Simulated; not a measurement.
# Cr2F4, PBE +U: a self-consistent calculation at fixed positions

Program: an electronic-structure code (development build), plane waves with its own PAW datasets. The cell is a known structure type with other elements put in, at an estimated volume. It was generated, and needn't be a real material.

## Input

Lengths are in Å, energies in eV and positions fractional. Keys for the starting density, mixing and convergence are left out.

```yaml
crystal:
  lattice:
    - [4.7844183, 0.0, 0.0]
    - [0.0, 4.7844183, 0.0]
    - [0.0, 0.0, 3.14504539]
  atoms:
    - { symbol: Cr, position: [0.0, 0.0, 0.0], spin: 3.0 }
    - { symbol: Cr, position: [0.5, 0.5, 0.5], spin: 3.0 }
    - { symbol: F, position: [0.304, 0.304, 0.0] }
    - { symbol: F, position: [0.696, 0.696, 0.0] }
    - { symbol: F, position: [0.804, 0.196, 0.5] }
    - { symbol: F, position: [0.196, 0.804, 0.5] }
kpoints:
  mp_grid: { grid: [4, 4, 6], shift: [0.5, 0.5, 0.0] }
magnetization:
  spin_polarized: true
scf:
  occupations: { method: fermi_dirac }
hamiltonian:
  pseudopotentials: { kind: paw }
  xc: pbe
  hubbard:
    sites: [{ species: Cr, l: d, u_eff: 5.39 }]
    projectors: all-electron-ortho-atomic
basis:
  ecutwfc: 420
```

## Result

- Free energy: -9987.4444 eV per cell, -1664.5741 eV per atom (its zero depends on the PAW datasets)
- Energy extrapolated to zero smearing: -9987.4444 eV per cell
- Valence electrons: 56
- k-points at the start of the run: 12
- Spin: collinear
- Total spin moment of the cell: about 8.0 μB

Electrons near each atom are the smooth valence density's integral over a sphere (radii in Å: Cr 1.40, F 0.96). The spheres may overlap, only waves up to 11 Å⁻¹ are summed, and the values aren't ionic charges. The spin moments are the program's own, from other spheres that don't overlap.

| Atom | Electrons | Spin moment, μB |
|---|---|---|
| Cr 1 | 13.38 | 3.21 |
| Cr 2 | 13.38 | 3.21 |
| F 3 | 6.78 | 0.04 |
| F 4 | 6.78 | 0.04 |
| F 5 | 6.78 | 0.04 |
| F 6 | 6.78 | 0.04 |

Long-wave Fourier components of the smooth valence density, as the integral over the cell of the density times exp(-iG·r), in electrons:

| h k l | d, Å | Re | Im |
|---|---|---|---|
| 1 1 0 | 3.383 | 22.5 | 0.00 |
| 1 -1 0 | 3.383 | 22.5 | 0.00 |
| 0 1 1 | 2.628 | 10.4 | 0.00 |
| 0 1 -1 | 2.628 | 10.4 | 0.00 |
| 1 0 1 | 2.628 | 10.4 | 0.00 |
| 1 0 -1 | 2.628 | 10.4 | 0.00 |
| 0 2 0 | 2.392 | 1.28 | 0.00 |
| 2 0 0 | 2.392 | 1.28 | 0.00 |
| 1 1 1 | 2.303 | -16.3 | 0.00 |
| 1 1 -1 | 2.303 | -16.3 | 0.00 |
| 1 -1 1 | 2.303 | 16.3 | 0.00 |
| 1 -1 -1 | 2.303 | 16.3 | 0.00 |
| 1 2 0 | 2.140 | 10.4 | 0.00 |
| 1 -2 0 | 2.140 | -10.4 | 0.00 |

This state isn't known to be the ground state.
